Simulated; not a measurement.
# NH2, r2SCAN: a self-consistent calculation at fixed positions

Program: an electronic-structure code (development build), plane waves with its own PAW datasets. The system is an isolated atom, molecule or cluster in a periodic box.

## Input

Lengths are in Å, energies in eV and positions fractional. Keys for the starting density, mixing and convergence are left out.

```yaml
crystal:
  lattice:
    - [9.963905, 0.0, 0.0]
    - [0.0, 10.507062, 0.0]
    - [0.0, 0.0, 11.1788]
  atoms:
    - { symbol: "N", position: [0.481763239, 0.459916036, 0.533225372], spin: 1.0 }
    - { symbol: H, position: [0.518236761, 0.547168253, 0.556509385], spin: 0.0 }
    - { symbol: H, position: [0.492165425, 0.452831747, 0.443490615], spin: 0.0 }
kpoints:
  mp_grid: { grid: [1, 1, 1], shift: [0.0, 0.0, 0.0] }
magnetization:
  spin_polarized: true
scf:
  occupations: { method: fermi_dirac }
hamiltonian:
  pseudopotentials: { kind: paw }
  xc: r2scan
basis:
  ecutwfc: 500
```

## Result

- Free energy: -415.2192 eV per cell, -138.4064 eV per atom (its zero depends on the PAW datasets)
- Energy extrapolated to zero smearing: -415.2192 eV per cell
- Valence electrons: 7
- k-points at the start of the run: 1
- Spin: collinear
- Total spin moment of the cell: about 1.0 μB

Electrons near each atom are the smooth valence density's integral over a sphere (radii in Å: N 1.02, H 0.66). The spheres may overlap, only waves up to 11 Å⁻¹ are summed, and the values aren't ionic charges. The spin moments are the program's own, from other spheres that don't overlap.

| Atom | Electrons | Spin moment, μB |
|---|---|---|
| N 1 | 4.99 | 0.24 |
| H 2 | 0.97 | -0.01 |
| H 3 | 0.98 | -0.01 |

Long-wave Fourier components of the smooth valence density, as its integral over the cell times exp(-iG·r), in electrons:

| h k l | d, Å | Re | Im |
|---|---|---|---|
| 0 0 1 | 11.179 | -6.55 | 1.12 |
| 0 1 0 | 10.507 | -6.49 | -1.33 |
| 1 0 0 | 9.964 | -6.67 | -0.57 |
| 0 1 1 | 7.656 | 6.24 | 0.22 |
| 0 1 -1 | 7.656 | 5.92 | 2.28 |
| 1 0 1 | 7.438 | 6.34 | -0.53 |
| 1 0 -1 | 7.438 | 6.14 | 1.59 |
| 1 1 0 | 7.230 | 5.99 | 1.79 |
| 1 -1 0 | 7.230 | 6.39 | -0.74 |
| 1 1 1 | 6.071 | -5.85 | -0.74 |
| 1 1 -1 | 6.071 | -5.38 | -2.61 |
| 1 -1 1 | 6.071 | -5.93 | 1.72 |
| 1 -1 -1 | 6.071 | -6.04 | -0.32 |
| 0 0 2 | 5.589 | 5.37 | -1.95 |

This state isn't known to be the ground state.
